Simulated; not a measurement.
# Nd2Mo2As2O2, PBE +U: a self-consistent calculation at fixed positions

Program: an electronic-structure code (development build), plane waves with its own PAW datasets. The cell is a known structure type with other elements put in, then strained and with its atoms displaced. It was generated, and needn't be a real material.

## Input

Lengths are in Å, energies in eV and positions fractional. Keys for the starting density, mixing and convergence are left out.

```yaml
crystal:
  lattice:
    - [3.901417, 0.014586, -0.008373]
    - [0.014586, 3.942957, -0.012018]
    - [-0.01872, -0.026868, 8.787624]
  atoms:
    - { symbol: Nd, position: [0.276989, 0.247191, 0.138808] }
    - { symbol: Nd, position: [0.743683, 0.760173, 0.865219] }
    - { symbol: Mo, position: [0.79248, 0.212847, 0.504884] }
    - { symbol: Mo, position: [0.179186, 0.747448, 0.509646] }
    - { symbol: As, position: [0.251087, 0.253414, 0.663009] }
    - { symbol: As, position: [0.746696, 0.786224, 0.335392] }
    - { symbol: O, position: [0.788438, 0.242844, 0.996933] }
    - { symbol: O, position: [0.288396, 0.754185, 0.005924] }
kpoints:
  mp_grid: { grid: [5, 5, 2], shift: [0.5, 0.5, 0.0] }
magnetization:
  spin_polarized: false
scf:
  occupations: { method: gaussian, width: 0.1223 }
hamiltonian:
  pseudopotentials: { kind: paw }
  xc: pbe
  hubbard:
    projectors: all-electron-ortho-atomic
    sites: [{ species: Nd, l: f, u_eff: 2.65 }]
basis:
  ecutwfc: 420
```

## Result

- Free energy: -35420.2434 eV per cell, -4427.5304 eV per atom (its zero depends on the PAW datasets)
- Energy extrapolated to zero smearing: -35420.2067 eV per cell
- Valence electrons: 98
- k-points at the start of the run: 26
- Spin: not polarised

Electrons near each atom are the smooth valence density's integral over a sphere (radii in Å: Nd 1.40, Mo 1.40, As 1.40, O 0.95). The spheres may overlap, only waves up to 11 Å⁻¹ are summed, and the values aren't ionic charges.

| Atom | Electrons |
|---|---|
| Nd 1 | 11.63 |
| Nd 2 | 11.67 |
| Mo 3 | 13.37 |
| Mo 4 | 13.29 |
| As 5 | 14.82 |
| As 6 | 14.75 |
| O 7 | 5.73 |
| O 8 | 5.74 |

Eigenvalues of the Hubbard occupation matrices (for one spin):

- Nd 1 4f: 0.02 0.02 0.03 0.03 0.04 0.55 0.98
- Nd 2 4f: 0.02 0.02 0.02 0.04 0.05 0.53 0.98

Long-wave Fourier components of the smooth valence density, as its integral over the cell times exp(-iG·r), in electrons:

| h k l | d, Å | Re | Im |
|---|---|---|---|
| 0 0 1 | 8.787 | -12.5 | 0.80 |
| 0 0 2 | 4.394 | 17.1 | -2.14 |
| 0 1 0 | 3.943 | 5.62 | -0.05 |
| 1 0 0 | 3.901 | 4.70 | 0.75 |
| 0 1 -1 | 3.606 | -9.27 | 2.20 |
| 0 1 1 | 3.589 | 4.50 | -1.89 |
| 1 0 -1 | 3.571 | -14.5 | -1.59 |
| 1 0 1 | 3.560 | -0.15 | 1.07 |
| 0 1 -2 | 2.943 | 30.0 | -1.96 |
| 0 0 3 | 2.929 | 2.98 | 2.54 |
| 0 1 2 | 2.926 | -27.9 | 2.77 |
| 1 0 -2 | 2.923 | 36.4 | 0.38 |
| 1 0 2 | 2.911 | -25.0 | 0.95 |
| 1 1 0 | 2.784 | -8.86 | 4.27 |

This state isn't known to be the ground state.
